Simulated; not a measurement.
# NaCl2, BLYP: a self-consistent calculation at fixed positions

Program: an electronic-structure code (development build), plane waves with its own PAW datasets. The cell is a known structure type with other elements put in, at an estimated volume. It was generated, and needn't be a real material.

## Input

Lengths are in Å, energies in eV and positions fractional. Keys for the starting density, mixing and convergence are left out.

```yaml
crystal:
  lattice:
    - [0.0, 3.29989, 3.29989]
    - [3.29989, 0.0, 3.29989]
    - [3.29989, 3.29989, 0.0]
  atoms:
    - { symbol: Na, position: [0.0, 0.0, 0.0] }
    - { symbol: Cl, position: [0.25, 0.25, 0.25] }
    - { symbol: Cl, position: [0.75, 0.75, 0.75] }
kpoints:
  mp_grid: { grid: [5, 5, 5], shift: [0.0, 0.0, 0.0] }
magnetization:
  spin_polarized: false
scf:
  occupations: { method: gaussian, width: 0.0164 }
  lower_state_search: "off"
hamiltonian:
  pseudopotentials: { kind: paw }
  xc: blyp
basis:
  ecutwfc: 420
```

## Result

- Free energy: -3661.4223 eV per cell, -1220.4741 eV per atom (its zero depends on the PAW datasets)
- Energy extrapolated to zero smearing: -3661.4213 eV per cell
- Valence electrons: 23
- k-points at the start of the run: 10
- Spin: not polarised

Electrons near each atom are the smooth valence density's integral over a sphere (radii in Å: Na 1.40, Cl 1.28). The spheres may overlap, only waves up to 11 Å⁻¹ are summed, and the values aren't ionic charges.

| Atom | Electrons |
|---|---|
| Na 1 | 8.26 |
| Cl 2 | 6.06 |
| Cl 3 | 6.06 |

Long-wave Fourier components of the smooth valence density, as its integral over the cell times exp(-iG·r), in electrons:

| h k l | d, Å | Re | Im |
|---|---|---|---|
| 0 0 1 | 3.810 | 7.20 | 0.00 |
| 0 1 0 | 3.810 | 7.20 | 0.00 |
| 1 0 0 | 3.810 | 7.20 | 0.00 |
| 1 1 1 | 3.810 | 7.20 | 0.00 |
| 0 1 1 | 3.300 | -1.00 | 0.00 |
| 1 0 1 | 3.300 | -1.00 | 0.00 |
| 1 1 0 | 3.300 | -1.00 | 0.00 |
| 1 2 1 | 2.333 | 10.2 | 0.00 |
| 2 1 1 | 2.333 | 10.2 | 0.00 |
| 0 1 -1 | 2.333 | 10.2 | 0.00 |
| 1 0 -1 | 2.333 | 10.2 | 0.00 |
| 1 1 2 | 2.333 | 10.2 | 0.00 |
| 1 -1 0 | 2.333 | 10.2 | 0.00 |
| 0 1 2 | 1.990 | 5.30 | 0.00 |

This state isn't known to be the ground state.
